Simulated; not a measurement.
# Br4Cd2, r2SCAN: a self-consistent calculation at fixed positions

Program: an electronic-structure code (development build), plane waves with its own PAW datasets. The cell is strained, with displaced atoms. It was generated, and needn't be a real material.

## Input

Lengths are in Å, energies in eV and positions fractional. Keys for the starting density, mixing and convergence are left out.

```yaml
crystal:
  lattice:
    - [1.944516, 3.349147, -0.01497]
    - [-2.080359, 3.427576, -0.160463]
    - [0.458606, -0.319261, 12.326755]
  atoms:
    - { symbol: Br, position: [0.292458, 0.425088, 0.00299] }
    - { symbol: Br, position: [0.64958, 0.637997, 0.530706] }
    - { symbol: Cd, position: [0.325173, 0.386873, 0.352764] }
    - { symbol: Cd, position: [0.665049, 0.596874, 0.854141] }
    - { symbol: Br, position: [0.0292, 0.990721, 0.264272] }
    - { symbol: Br, position: [0.108441, 0.925653, 0.772143] }
kpoints:
  mp_grid: { grid: [5, 5, 2], shift: [0.0, 0.0, 0.0] }
magnetization:
  spin_polarized: false
scf:
  occupations: { method: methfessel_paxton, width: 0.0519 }
  lower_state_search: "off"
hamiltonian:
  pseudopotentials: { kind: paw }
  xc: r2scan
basis:
  ecutwfc: 500
```

## Result

- Free energy: -27711.7624 eV per cell, -4618.6271 eV per atom (its zero depends on the PAW datasets)
- Energy extrapolated to zero smearing: -27711.7624 eV per cell
- Valence electrons: 68
- k-points at the start of the run: 26
- Spin: not polarised

Electrons near each atom are the smooth valence density's integral over a sphere (radii in Å: Br 1.40, Cd 1.40). The spheres may overlap, only waves up to 11 Å⁻¹ are summed, and the values aren't ionic charges.

| Atom | Electrons |
|---|---|
| Br 1 | 6.12 |
| Br 2 | 6.03 |
| Cd 3 | 18.67 |
| Cd 4 | 18.92 |
| Br 5 | 6.25 |
| Br 6 | 6.43 |

Long-wave Fourier components of the smooth valence density, as its integral over the cell times exp(-iG·r), in electrons:

| h k l | d, Å | Re | Im |
|---|---|---|---|
| 0 0 1 | 12.291 | 0.57 | 1.05 |
| 0 0 2 | 6.145 | -9.22 | 34.4 |
| 0 0 3 | 4.097 | 0.20 | 2.76 |
| 0 1 0 | 3.510 | -21.9 | 1.80 |
| 0 1 -1 | 3.456 | 14.7 | 8.12 |
| 1 0 0 | 3.398 | -10.7 | -3.90 |
| 1 1 0 | 3.383 | 0.92 | -1.54 |
| 1 0 1 | 3.306 | -18.3 | 7.22 |
| 1 1 -1 | 3.304 | -21.7 | -12.1 |
| 0 1 1 | 3.299 | -17.0 | 5.32 |
| 1 0 -1 | 3.246 | 19.3 | 10.4 |
| 1 1 1 | 3.221 | 24.5 | -8.82 |
| 0 1 -2 | 3.171 | -6.10 | 18.6 |
| 0 0 4 | 3.073 | -12.9 | -19.1 |

This state isn't known to be the ground state.
